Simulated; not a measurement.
# Co2VGa, PBE: a self-consistent calculation at fixed positions

Program: an electronic-structure code (development build), plane waves with its own PAW datasets. The cell is strained, with displaced atoms. It was generated, and needn't be a real material.

## Input

Lengths are in Å, energies in eV and positions fractional. Keys for the starting density, mixing and convergence are left out.

```yaml
crystal:
  lattice:
    - [0.103072, 2.916709, 2.852946]
    - [2.985345, 0.086186, 2.869832]
    - [3.097815, 3.046065, -0.026284]
  atoms:
    - { symbol: Co, position: [0.256047, 0.207624, 0.258537] }
    - { symbol: Co, position: [0.781935, 0.746351, 0.725761] }
    - { symbol: V, position: [0.509014, 0.508147, 0.480547] }
    - { symbol: Ga, position: [0.986538, 0.008856, 0.989663] }
kpoints:
  mp_grid: { grid: [6, 5, 5], shift: [0.5, 0.0, 0.0] }
magnetization:
  spin_polarized: false
scf:
  occupations: { method: gaussian, width: 0.0309 }
  lower_state_search: "off"
hamiltonian:
  pseudopotentials: { kind: paw }
  xc: pbe
basis:
  ecutwfc: 420
```

## Result

- Free energy: -16948.4740 eV per cell, -4237.1185 eV per atom (its zero depends on the PAW datasets)
- Energy extrapolated to zero smearing: -16948.4729 eV per cell
- Valence electrons: 60
- k-points at the start of the run: 75
- Spin: not polarised

Electrons near each atom are the smooth valence density's integral over a sphere (radii in Å: Co 1.39, V 1.40, Ga 1.40). The spheres may overlap, only waves up to 11 Å⁻¹ are summed, and the values aren't ionic charges.

| Atom | Electrons |
|---|---|
| Co 1 | 16.94 |
| Co 2 | 16.91 |
| V 3 | 12.36 |
| Ga 4 | 12.45 |

Long-wave Fourier components of the smooth valence density, as the integral over the cell of the density times exp(-iG·r), in electrons:

| h k l | d, Å | Re | Im |
|---|---|---|---|
| 0 0 1 | 3.487 | -2.13 | -0.63 |
| 1 1 1 | 3.445 | -2.11 | 0.59 |
| 0 1 0 | 3.318 | 3.88 | 0.40 |
| 1 0 0 | 3.292 | 2.81 | 1.06 |
| 0 1 1 | 2.984 | -7.38 | -4.22 |
| 1 0 1 | 2.932 | -7.87 | 3.65 |
| 1 1 0 | 2.874 | -7.31 | -1.24 |
| 1 1 2 | 2.172 | 33.7 | 4.54 |
| 1 0 -1 | 2.073 | 32.0 | -4.16 |
| 0 1 -1 | 2.068 | 31.9 | -0.03 |
| 1 2 1 | 2.068 | 31.6 | 4.23 |
| 2 1 1 | 2.038 | 31.7 | 0.14 |
| 1 -1 0 | 2.019 | 31.1 | -4.07 |
| 0 1 2 | 1.831 | 2.87 | -0.13 |

This state isn't known to be the ground state. Spin polarisation was switched off, and a magnetic state may lie much lower.
